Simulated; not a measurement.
# K4O5Cs2Ir2, BLYP: a self-consistent calculation at fixed positions

Program: an electronic-structure code (development build), plane waves with its own PAW datasets. The cell is a known structure type with other elements put in, at an estimated volume. It was generated, and needn't be a real material.

## Input

Lengths are in Å, energies in eV and positions fractional. Keys for the starting density, mixing and convergence are left out.

```yaml
crystal:
  lattice:
    - [3.533033, 5.686115, 0.0]
    - [3.533033, -5.686115, 0.0]
    - [0.214659, 0.0, -6.985856]
  atoms:
    - { symbol: K, position: [0.7781, 0.2219, 0.0] }
    - { symbol: K, position: [0.2219, 0.7781, 0.0] }
    - { symbol: O, position: [0.5715, 0.8597, 0.7742] }
    - { symbol: O, position: [0.1403, 0.4285, 0.2258] }
    - { symbol: O, position: [0.4285, 0.1403, 0.2258] }
    - { symbol: O, position: [0.8597, 0.5715, 0.7742] }
    - { symbol: Cs, position: [0.3285, 0.3285, 0.8064] }
    - { symbol: Cs, position: [0.6715, 0.6715, 0.1936] }
    - { symbol: Ir, position: [0.1931, 0.1931, 0.3183] }
    - { symbol: Ir, position: [0.8069, 0.8069, 0.6817] }
    - { symbol: O, position: [0.0, 0.0, 0.5] }
    - { symbol: K, position: [0.2455, 0.7545, 0.5] }
    - { symbol: K, position: [0.7545, 0.2455, 0.5] }
kpoints:
  mp_grid: { grid: [3, 3, 3], shift: [0.0, 0.0, 0.5] }
magnetization:
  spin_polarized: false
scf:
  occupations: { method: fermi_dirac, width: 0.0338 }
  lower_state_search: "off"
hamiltonian:
  pseudopotentials: { kind: paw }
  xc: blyp
basis:
  ecutwfc: 420
```

## Result

- Free energy: -44320.0919 eV per cell, -3409.2378 eV per atom (its zero depends on the PAW datasets)
- Energy extrapolated to zero smearing: -44320.0601 eV per cell
- Valence electrons: 118
- k-points at the start of the run: 10
- Spin: not polarised

Electrons near each atom are the smooth valence density's integral over a sphere (radii in Å: K 1.40, O 0.95, Cs 1.40, Ir 1.40). The spheres may overlap, only waves up to 11 Å⁻¹ are summed, and the values aren't ionic charges.

| Atom | Electrons |
|---|---|
| K 1 | 7.90 |
| K 2 | 7.90 |
| O 3 | 5.67 |
| O 4 | 5.67 |
| O 5 | 5.67 |
| O 6 | 5.67 |
| Cs 7 | 6.72 |
| Cs 8 | 6.72 |
| Ir 9 | 16.69 |
| Ir 10 | 16.69 |
| O 11 | 5.86 |
| K 12 | 7.88 |
| K 13 | 7.88 |

Long-wave Fourier components of the smooth valence density, as its integral over the cell times exp(-iG·r), in electrons:

| h k l | d, Å | Re | Im |
|---|---|---|---|
| 0 0 1 | 6.986 | -9.96 | 0.00 |
| 0 1 0 | 6.000 | 9.74 | 0.00 |
| 1 0 0 | 6.000 | 9.74 | 0.00 |
| 1 -1 0 | 5.686 | 13.4 | 0.00 |
| 0 1 1 | 4.611 | -36.1 | 0.00 |
| 1 0 1 | 4.611 | -36.1 | 0.00 |
| 0 1 -1 | 4.494 | 17.5 | 0.00 |
| 1 0 -1 | 4.494 | 17.5 | 0.00 |
| 1 -1 1 | 4.410 | -12.7 | 0.00 |
| 1 -1 -1 | 4.410 | -12.7 | 0.00 |
| 1 1 0 | 3.531 | -11.5 | 0.00 |
| 0 0 2 | 3.493 | -11.6 | 0.00 |
| 1 -2 0 | 3.340 | 6.33 | 0.00 |
| 2 -1 0 | 3.340 | 6.33 | 0.00 |

This state isn't known to be the ground state.
